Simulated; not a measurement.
# Co5Be, a composed functional: a self-consistent calculation at fixed positions

Program: an electronic-structure code (development build), plane waves with its own PAW datasets. The cell is a known structure type with other elements put in, at an estimated volume. It was generated, and needn't be a real material.

## Input

Lengths are in Å, energies in eV and positions fractional. Keys for the starting density, mixing and convergence are left out.

```yaml
crystal:
  lattice:
    - [2.22213812, 3.84885125, 0.0]
    - [-2.22213812, 3.84885125, 0.0]
    - [0.0, 0.0, 3.71259619]
  atoms:
    - { symbol: Co, position: [0.5, 0.5, 0.5] }
    - { symbol: Co, position: [0.5, 0.0, 0.5] }
    - { symbol: Co, position: [0.0, 0.5, 0.5] }
    - { symbol: Co, position: [0.3333, 0.3334, 0.0] }
    - { symbol: Co, position: [0.6666, 0.6667, 0.0] }
    - { symbol: Be, position: [0.0, 0.0, 0.0] }
kpoints:
  mp_grid: { grid: [5, 5, 5], shift: [0.0, 0.0, 0.5] }
magnetization:
  spin_polarized: false
scf:
  occupations: { method: fermi_dirac }
  lower_state_search: "off"
hamiltonian:
  pseudopotentials: { kind: paw }
  xc: { exchange: { rpbe: 0.15, slater: 0.85 }, correlation: vwn5 }
basis:
  ecutwfc: 420
```

## Result

- Free energy: -25474.5893 eV per cell, -4245.7649 eV per atom (its zero depends on the PAW datasets)
- Energy extrapolated to zero smearing: -25474.3891 eV per cell
- Valence electrons: 87
- k-points at the start of the run: 27
- Spin: not polarised

Electrons near each atom are the smooth valence density's integral over a sphere (radii in Å: Co 1.39, Be 1.31). The spheres may overlap, only waves up to 11 Å⁻¹ are summed, and the values aren't ionic charges.

| Atom | Electrons |
|---|---|
| Co 1 | 17.67 |
| Co 2 | 17.67 |
| Co 3 | 17.67 |
| Co 4 | 17.44 |
| Co 5 | 17.44 |
| Be 6 | 1.55 |

Long-wave Fourier components of the smooth valence density, as its integral over the cell times exp(-iG·r), in electrons:

| h k l | d, Å | Re | Im |
|---|---|---|---|
| 0 1 0 | 3.849 | -27.2 | 0.00 |
| 1 0 0 | 3.849 | -27.2 | 0.00 |
| 1 1 0 | 3.849 | -27.2 | 0.00 |
| 0 0 1 | 3.713 | -13.0 | 0.00 |
| 0 1 1 | 2.672 | 0.29 | 0.00 |
| 0 1 -1 | 2.672 | 0.29 | 0.00 |
| 1 0 1 | 2.672 | 0.29 | 0.00 |
| 1 0 -1 | 2.672 | 0.29 | 0.00 |
| 1 1 1 | 2.672 | 0.30 | 0.00 |
| 1 1 -1 | 2.672 | 0.30 | 0.00 |
| 1 -1 0 | 2.222 | 10.5 | 0.01 |
| 1 2 0 | 2.222 | 10.5 | -0.01 |
| 2 1 0 | 2.222 | 10.5 | 0.01 |
| 0 2 0 | 1.924 | 18.4 | 0.01 |

This state isn't known to be the ground state.
